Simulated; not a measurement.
# Sb4Pr2Pd2, PBE +U: a self-consistent calculation at fixed positions

Program: an electronic-structure code (development build), plane waves with its own PAW datasets. The cell matches entry 1526712 of the Crystallography Open Database, at 1.023 times its volume per atom.

## Input

Lengths are in Å, energies in eV and positions fractional. Keys for the starting density, mixing and convergence are left out.

```yaml
crystal:
  lattice:
    - [4.50962188, 0.0, 0.0]
    - [0.0, 4.50962188, 0.0]
    - [0.0, 0.0, 9.8921713]
  atoms:
    - { symbol: Sb, position: [0.75, 0.25, 0.5], spin: 0.0 }
    - { symbol: Sb, position: [0.25, 0.75, 0.5], spin: 0.0 }
    - { symbol: Sb, position: [0.25, 0.25, 0.6564], spin: 0.0 }
    - { symbol: Sb, position: [0.75, 0.75, 0.3436], spin: 0.0 }
    - { symbol: Pr, position: [0.25, 0.25, 0.2622], spin: 2.0 }
    - { symbol: Pr, position: [0.75, 0.75, 0.7378], spin: 2.0 }
    - { symbol: Pd, position: [0.75, 0.25, 0.0], spin: 1.0 }
    - { symbol: Pd, position: [0.25, 0.75, 0.0], spin: 1.0 }
kpoints:
  mp_grid: { grid: [4, 4, 2], shift: [0.5, 0.5, 0.5] }
magnetization:
  spin_polarized: true
scf:
  occupations: { method: fermi_dirac, width: 0.1011 }
hamiltonian:
  pseudopotentials: { kind: paw }
  xc: pbe
  hubbard:
    projectors: all-electron-ortho-atomic
    sites: [{ species: Pr, l: f, u_eff: 5.19 }]
basis:
  ecutwfc: 420
```

## Result

- Free energy: -53747.8975 eV per cell, -6718.4872 eV per atom (its zero depends on the PAW datasets)
- Energy extrapolated to zero smearing: -53747.8036 eV per cell
- Valence electrons: 122
- k-points at the start of the run: 16 (the crystal's symmetry wasn't imposed)
- Spin: collinear
- Total spin moment of the cell: about 4.3 μB

Electrons near each atom are the smooth valence density's integral over a sphere (radii in Å: Sb 1.40, Pr 1.40, Pd 1.40). The spheres may overlap, only waves up to 11 Å⁻¹ are summed, and the values aren't ionic charges. The spin moments are the program's own, from other spheres that don't overlap.

| Atom | Electrons | Spin moment, μB |
|---|---|---|
| Sb 1 | 13.51 | 0.00 |
| Sb 2 | 13.51 | 0.00 |
| Sb 3 | 13.38 | 0.01 |
| Sb 4 | 13.38 | 0.01 |
| Pr 5 | 10.41 | 2.05 |
| Pr 6 | 10.41 | 2.05 |
| Pd 7 | 16.94 | -0.02 |
| Pd 8 | 16.94 | -0.02 |

Long-wave Fourier components of the smooth valence density, as its integral over the cell times exp(-iG·r), in electrons:

| h k l | d, Å | Re | Im |
|---|---|---|---|
| 0 0 1 | 9.892 | -11.1 | 0.00 |
| 0 0 2 | 4.946 | 27.3 | 0.00 |
| 0 1 1 | 4.103 | 2.53 | 0.00 |
| 0 1 -1 | 4.103 | -2.53 | 0.00 |
| 1 0 1 | 4.103 | 2.53 | 0.00 |
| 1 0 -1 | 4.103 | -2.53 | 0.00 |
| 0 1 2 | 3.332 | -15.6 | 0.00 |
| 0 1 -2 | 3.332 | 15.6 | 0.00 |
| 1 0 2 | 3.332 | -15.6 | 0.00 |
| 1 0 -2 | 3.332 | 15.6 | 0.00 |
| 0 0 3 | 3.297 | 27.7 | 0.00 |
| 1 1 0 | 3.189 | 12.3 | 0.00 |
| 1 -1 0 | 3.189 | -12.3 | 0.00 |
| 1 1 1 | 3.035 | 16.4 | 0.00 |

This state isn't known to be the ground state. An open f shell has many self-consistent states, and a run often ends in a higher one.
